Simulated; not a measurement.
# TeK2Cl6, r2SCAN: a self-consistent calculation at fixed positions

Program: an electronic-structure code (development build), plane waves with its own PAW datasets. The cell is a known structure type with other elements put in, then strained and with its atoms displaced. It was generated, and needn't be a real material.

## Input

Lengths are in Å, energies in eV and positions fractional. Keys for the starting density, mixing and convergence are left out.

```yaml
crystal:
  lattice:
    - [-0.047382, 5.045089, 5.118235]
    - [5.040055, -0.016595, 5.087448]
    - [5.036824, 5.011071, -0.013364]
  atoms:
    - { symbol: Te, position: [0.015407, 0.016358, 0.99174] }
    - { symbol: K, position: [0.281838, 0.253987, 0.249114] }
    - { symbol: K, position: [0.732476, 0.723458, 0.780225] }
    - { symbol: Cl, position: [0.754374, 0.261532, 0.220654] }
    - { symbol: Cl, position: [0.235983, 0.742942, 0.262932] }
    - { symbol: Cl, position: [0.228619, 0.765492, 0.772377] }
    - { symbol: Cl, position: [0.787972, 0.251567, 0.75276] }
    - { symbol: Cl, position: [0.248187, 0.227088, 0.754736] }
    - { symbol: Cl, position: [0.754664, 0.74563, 0.238555] }
kpoints:
  mp_grid: { grid: [3, 3, 3], shift: [0.0, 0.5, 0.0] }
magnetization:
  spin_polarized: false
scf:
  occupations: { method: fermi_dirac }
  lower_state_search: "off"
hamiltonian:
  pseudopotentials: { kind: paw }
  xc: r2scan
basis:
  ecutwfc: 500
```

## Result

- Free energy: -16592.8492 eV per cell, -1843.6499 eV per atom (its zero depends on the PAW datasets)
- Energy extrapolated to zero smearing: -16592.8492 eV per cell
- Valence electrons: 76
- k-points at the start of the run: 14
- Spin: not polarised

Electrons near each atom are the smooth valence density's integral over a sphere (radii in Å: Te 1.40, K 1.40, Cl 1.28). The spheres may overlap, only waves up to 11 Å⁻¹ are summed, and the values aren't ionic charges.

| Atom | Electrons |
|---|---|
| Te 1 | 14.19 |
| K 2 | 7.78 |
| K 3 | 7.78 |
| Cl 4 | 6.28 |
| Cl 5 | 6.24 |
| Cl 6 | 6.28 |
| Cl 7 | 6.30 |
| Cl 8 | 6.32 |
| Cl 9 | 6.20 |

Long-wave Fourier components of the smooth valence density, as its integral over the cell times exp(-iG·r), in electrons:

| h k l | d, Å | Re | Im |
|---|---|---|---|
| 1 0 0 | 5.896 | 14.1 | -1.14 |
| 0 1 0 | 5.849 | 12.3 | -1.18 |
| 0 0 1 | 5.844 | 16.8 | 0.40 |
| 1 1 1 | 5.823 | 18.6 | -2.14 |
| 1 1 0 | 5.109 | 9.89 | -4.70 |
| 0 1 1 | 5.062 | 9.96 | 1.18 |
| 1 0 1 | 5.036 | 10.1 | 3.69 |
| 1 0 -1 | 3.612 | 12.9 | -1.23 |
| 2 1 1 | 3.593 | 13.0 | -2.68 |
| 1 -1 0 | 3.588 | 13.4 | -2.49 |
| 0 1 -1 | 3.581 | 12.7 | -1.82 |
| 1 2 1 | 3.580 | 12.7 | -4.08 |
| 1 1 2 | 3.552 | 13.4 | -0.58 |
| 2 1 0 | 3.087 | 16.0 | -3.20 |

This state isn't known to be the ground state.
